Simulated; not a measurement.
# Nb2S2C, r2SCAN0: a self-consistent calculation at fixed positions

Program: an electronic-structure code (development build), plane waves with its own PAW datasets. The cell matches entry 1532143 of the Crystallography Open Database, at 1.023 times its volume per atom.

## Input

Lengths are in Å, energies in eV and positions fractional. Keys for the starting density, mixing and convergence are left out.

```yaml
crystal:
  lattice:
    - [1.649565, 2.857123, 0.0]
    - [-1.649565, 2.857123, 0.0]
    - [0.0, -1.904748, 8.553481]
  atoms:
    - { symbol: Nb, position: [0.374, 0.374, 0.122] }
    - { symbol: Nb, position: [0.626, 0.626, 0.878] }
    - { symbol: S, position: [0.23, 0.23, 0.69] }
    - { symbol: S, position: [0.77, 0.77, 0.31] }
    - { symbol: C, position: [0.0, 0.0, 0.0] }
kpoints:
  mp_grid: { grid: [4, 4, 1], shift: [0, 0, 0] }
magnetization:
  spin_polarized: false
scf:
  occupations: { method: gaussian, width: 0.0116 }
hamiltonian:
  pseudopotentials: { kind: paw }
  xc: r2scan0
basis:
  ecutwfc: 500
```

## Result

The hybrid ran on the mesh above. Its free energy and density were then corrected to a 6×6×2 mesh, by adding the change that an r2SCAN run showed between the two meshes.

- Free energy: -11192.6573 eV per cell, -2238.5315 eV per atom (its zero depends on the PAW datasets)
- Valence electrons: 42
- k-points at the start of the run: 7
- Spin: not polarised

Electrons near each atom are the smooth valence density's integral over a sphere (radii in Å: Nb 1.40, S 1.32, C 1.06). The spheres may overlap, only waves up to 11 Å⁻¹ are summed, and the values aren't ionic charges.

| Atom | Electrons |
|---|---|
| Nb 1 | 11.73 |
| Nb 2 | 11.73 |
| S 3 | 5.43 |
| S 4 | 5.43 |
| C 5 | 4.19 |

Long-wave Fourier components of the smooth valence density, as its integral over the cell times exp(-iG·r), in electrons:

| h k l | d, Å | Re | Im |
|---|---|---|---|
| 0 0 1 | 8.553 | 16.7 | 0.00 |
| 0 0 2 | 4.277 | -1.95 | 0.00 |
| 0 0 3 | 2.851 | -1.86 | 0.00 |
| 0 1 0 | 2.840 | -6.01 | 0.00 |
| 1 0 0 | 2.840 | -6.01 | 0.00 |
| 1 1 -1 | 2.840 | -6.01 | 0.00 |
| 0 1 -1 | 2.789 | -2.40 | 0.00 |
| 1 0 -1 | 2.789 | -2.40 | 0.00 |
| 1 1 0 | 2.789 | -2.39 | 0.00 |
| 0 1 1 | 2.610 | -5.75 | 0.00 |
| 1 0 1 | 2.610 | -5.75 | 0.00 |
| 1 1 -2 | 2.610 | -5.75 | 0.00 |
| 0 1 -2 | 2.496 | 11.2 | 0.00 |
| 1 0 -2 | 2.496 | 11.2 | 0.00 |

This state isn't known to be the ground state.
